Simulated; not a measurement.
# TmC2O2Cl, r2SCAN: a self-consistent calculation at fixed positions

Program: an electronic-structure code (development build), plane waves with its own PAW datasets. The system is an isolated atom, molecule or cluster in a periodic box.

## Input

Lengths are in Å, energies in eV and positions fractional. Keys for the starting density, mixing and convergence are left out.

```yaml
crystal:
  lattice:
    - [14.226137, 0.0, 0.0]
    - [0.0, 12.160515, 0.0]
    - [0.0, 0.0, 13.425458]
  atoms:
    - { symbol: Tm, position: [0.529050908, 0.452557032, 0.595396747], spin: 2 }
    - { symbol: C, position: [0.566349741, 0.398876597, 0.416383236] }
    - { symbol: O, position: [0.583310035, 0.3739725, 0.338736926] }
    - { symbol: C, position: [0.384520822, 0.572609761, 0.587314901] }
    - { symbol: O, position: [0.319672042, 0.6260275, 0.580511607] }
    - { symbol: Cl, position: [0.680327958, 0.587061378, 0.661263074] }
kpoints:
  mp_grid: { grid: [1, 1, 1], shift: [0.0, 0.0, 0.0] }
magnetization:
  spin_polarized: true
scf:
  occupations: { method: fermi_dirac }
hamiltonian:
  pseudopotentials: { kind: paw }
  xc: r2scan
basis:
  ecutwfc: 500
```

## Result

- Free energy: -15644.5821 eV per cell, -2607.4303 eV per atom (its zero depends on the PAW datasets)
- Energy extrapolated to zero smearing: -15644.5621 eV per cell
- Valence electrons: 50
- k-points at the start of the run: 1
- Spin: collinear
- Total spin moment of the cell: about 0.0 μB

Electrons near each atom are the smooth valence density's integral over a sphere (radii in Å: Tm 1.40, C 1.06, O 0.95, Cl 1.28). The spheres may overlap, only waves up to 11 Å⁻¹ are summed, and the values aren't ionic charges. The spin moments are the program's own, from other spheres that don't overlap.

| Atom | Electrons | Spin moment, μB |
|---|---|---|
| Tm 1 | 20.78 | 1.08 |
| C 2 | 4.93 | -0.03 |
| O 3 | 6.06 | -0.06 |
| C 4 | 4.83 | -0.04 |
| O 5 | 6.02 | -0.06 |
| Cl 6 | 6.15 | 0.00 |

Long-wave Fourier components of the smooth valence density, as its integral over the cell times exp(-iG·r), in electrons:

| h k l | d, Å | Re | Im |
|---|---|---|---|
| 1 0 0 | 14.226 | -38.8 | 7.07 |
| 0 0 1 | 13.425 | -37.0 | 16.3 |
| 0 1 0 | 12.161 | -41.9 | -3.11 |
| 1 0 1 | 9.764 | 28.9 | -13.6 |
| 1 0 -1 | 9.764 | 29.7 | 8.32 |
| 1 1 0 | 9.244 | 39.0 | 0.80 |
| 1 -1 0 | 9.244 | 27.5 | -13.5 |
| 0 1 1 | 9.013 | 24.1 | -12.9 |
| 0 1 -1 | 9.013 | 38.4 | 17.5 |
| 1 1 1 | 7.614 | -26.0 | 6.59 |
| 1 1 -1 | 7.614 | -35.2 | -11.5 |
| 1 -1 1 | 7.614 | -22.3 | 20.7 |
| 1 -1 -1 | 7.614 | -17.9 | -4.80 |
| 2 0 0 | 7.113 | 17.2 | -12.0 |

This state isn't known to be the ground state.
